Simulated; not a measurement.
# SSeCH4, PBE: a self-consistent calculation at fixed positions

Program: an electronic-structure code (development build), plane waves with its own PAW datasets. The system is an isolated atom, molecule or cluster in a periodic box.

## Input

Lengths are in Å, energies in eV and positions fractional. Keys for the starting density, mixing and convergence are left out.

```yaml
crystal:
  lattice:
    - [15.111182, 0.0, 0.0]
    - [0.0, 14.578578, 0.0]
    - [0.0, 0.0, 14.096479]
  atoms:
    - { symbol: S, position: [0.458697613, 0.534431757, 0.575514235] }
    - { symbol: Se, position: [0.527933349, 0.397623119, 0.57222799] }
    - { symbol: C, position: [0.430300924, 0.547122492, 0.443108127] }
    - { symbol: H, position: [0.616391377, 0.424357241, 0.588778188] }
    - { symbol: H, position: [0.39678289, 0.602376881, 0.432509362] }
    - { symbol: H, position: [0.48960966, 0.540799949, 0.411221812] }
    - { symbol: H, position: [0.383608623, 0.486841559, 0.43480062] }
kpoints:
  mp_grid: { grid: [1, 1, 1], shift: [0.0, 0.0, 0.0] }
magnetization:
  spin_polarized: false
scf:
  occupations: { method: fermi_dirac }
  lower_state_search: "off"
hamiltonian:
  pseudopotentials: { kind: paw }
  xc: pbe
basis:
  ecutwfc: 420
```

## Result

- Free energy: -6685.0955 eV per cell, -955.0136 eV per atom (its zero depends on the PAW datasets)
- Energy extrapolated to zero smearing: -6685.0955 eV per cell
- Valence electrons: 30
- k-points at the start of the run: 1
- Spin: not polarised

Electrons near each atom are the smooth valence density's integral over a sphere (radii in Å: S 1.32, Se 1.40, C 1.06, H 0.66). The spheres may overlap, only waves up to 11 Å⁻¹ are summed, and the values aren't ionic charges.

| Atom | Electrons |
|---|---|
| S 1 | 5.35 |
| Se 2 | 15.21 |
| C 3 | 4.59 |
| H 4 | 0.76 |
| H 5 | 1.05 |
| H 6 | 0.98 |
| H 7 | 0.82 |

Long-wave Fourier components of the smooth valence density, as its integral over the cell times exp(-iG·r), in electrons:

| h k l | d, Å | Re | Im |
|---|---|---|---|
| 1 0 0 | 15.111 | -27.9 | -1.07 |
| 0 1 0 | 14.579 | -25.5 | -6.73 |
| 0 0 1 | 14.097 | -26.3 | 7.45 |
| 1 1 0 | 10.492 | 26.6 | 8.04 |
| 1 -1 0 | 10.492 | 20.7 | -5.22 |
| 1 0 1 | 10.308 | 22.5 | -6.26 |
| 1 0 -1 | 10.308 | 26.3 | 8.25 |
| 0 1 1 | 10.134 | 26.8 | -0.06 |
| 0 1 -1 | 10.134 | 18.0 | 11.8 |
| 1 1 1 | 8.416 | -25.9 | -0.63 |
| 1 1 -1 | 8.416 | -20.7 | -13.6 |
| 1 -1 1 | 8.416 | -12.4 | 9.64 |
| 1 -1 -1 | 8.416 | -23.8 | -0.61 |
| 2 0 0 | 7.556 | 22.4 | 1.31 |

This state isn't known to be the ground state.
